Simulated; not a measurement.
# Cl2O4Sr2Bi2, r2SCAN: a self-consistent calculation at fixed positions

Program: an electronic-structure code (development build), plane waves with its own PAW datasets. The cell is a known structure type with other elements put in, then strained and with its atoms displaced. It was generated, and needn't be a real material.

## Input

Lengths are in Å, energies in eV and positions fractional. Keys for the starting density, mixing and convergence are left out.

```yaml
crystal:
  lattice:
    - [5.535345, -0.052459, 0.018874]
    - [2.828126, -6.438279, 0.027565]
    - [-0.018437, 0.015366, -5.425364]
  atoms:
    - { symbol: Cl, position: [0.738903, 0.511383, 0.737511] }
    - { symbol: Cl, position: [0.264751, 0.49116, 0.254723] }
    - { symbol: O, position: [0.254135, 0.995475, 0.01368] }
    - { symbol: O, position: [0.750248, 0.998899, 0.498575] }
    - { symbol: O, position: [0.747364, 0.999154, 0.995149] }
    - { symbol: O, position: [0.263029, 0.986183, 0.505478] }
    - { symbol: Sr, position: [0.403297, 0.182381, 0.745616] }
    - { symbol: Sr, position: [0.595925, 0.805412, 0.246118] }
    - { symbol: Bi, position: [0.065985, 0.854657, 0.756236] }
    - { symbol: Bi, position: [0.923211, 0.150553, 0.249679] }
kpoints:
  mp_grid: { grid: [4, 3, 4], shift: [0.0, 0.0, 0.0] }
magnetization:
  spin_polarized: false
scf:
  occupations: { method: methfessel_paxton, width: 0.2492 }
  lower_state_search: "off"
hamiltonian:
  pseudopotentials: { kind: paw }
  xc: r2scan
basis:
  ecutwfc: 500
```

## Result

- Free energy: -36383.9884 eV per cell, -3638.3988 eV per atom (its zero depends on the PAW datasets)
- Energy extrapolated to zero smearing: -36383.9884 eV per cell
- Valence electrons: 88
- k-points at the start of the run: 26
- Spin: not polarised

Electrons near each atom are the smooth valence density's integral over a sphere (radii in Å: Cl 1.28, O 0.95, Sr 1.40, Bi 1.40). The spheres may overlap, only waves up to 11 Å⁻¹ are summed, and the values aren't ionic charges.

| Atom | Electrons |
|---|---|
| Cl 1 | 6.21 |
| Cl 2 | 6.21 |
| O 3 | 5.81 |
| O 4 | 5.81 |
| O 5 | 5.82 |
| O 6 | 5.79 |
| Sr 7 | 8.31 |
| Sr 8 | 8.31 |
| Bi 9 | 12.95 |
| Bi 10 | 12.85 |

Long-wave Fourier components of the smooth valence density, as the integral over the cell of the density times exp(-iG·r), in electrons:

| h k l | d, Å | Re | Im |
|---|---|---|---|
| 0 1 0 | 6.411 | 31.8 | 0.85 |
| 0 0 1 | 5.425 | -0.21 | -0.18 |
| 1 1 0 | 5.117 | 8.22 | -0.14 |
| 1 0 0 | 5.047 | 7.00 | 0.65 |
| 0 1 -1 | 4.153 | 6.09 | -0.31 |
| 0 1 1 | 4.130 | -4.55 | 0.83 |
| 1 1 -1 | 3.738 | 6.74 | 0.84 |
| 1 1 1 | 3.707 | -6.20 | -0.33 |
| 1 0 -1 | 3.703 | -4.86 | -0.59 |
| 1 0 1 | 3.688 | 6.04 | 0.20 |
| 1 2 0 | 3.414 | 5.42 | 0.19 |
| 1 -1 0 | 3.352 | 5.44 | 0.11 |
| 0 2 0 | 3.206 | 14.5 | 0.69 |
| 1 2 -1 | 2.901 | 30.7 | 0.43 |

This state isn't known to be the ground state.
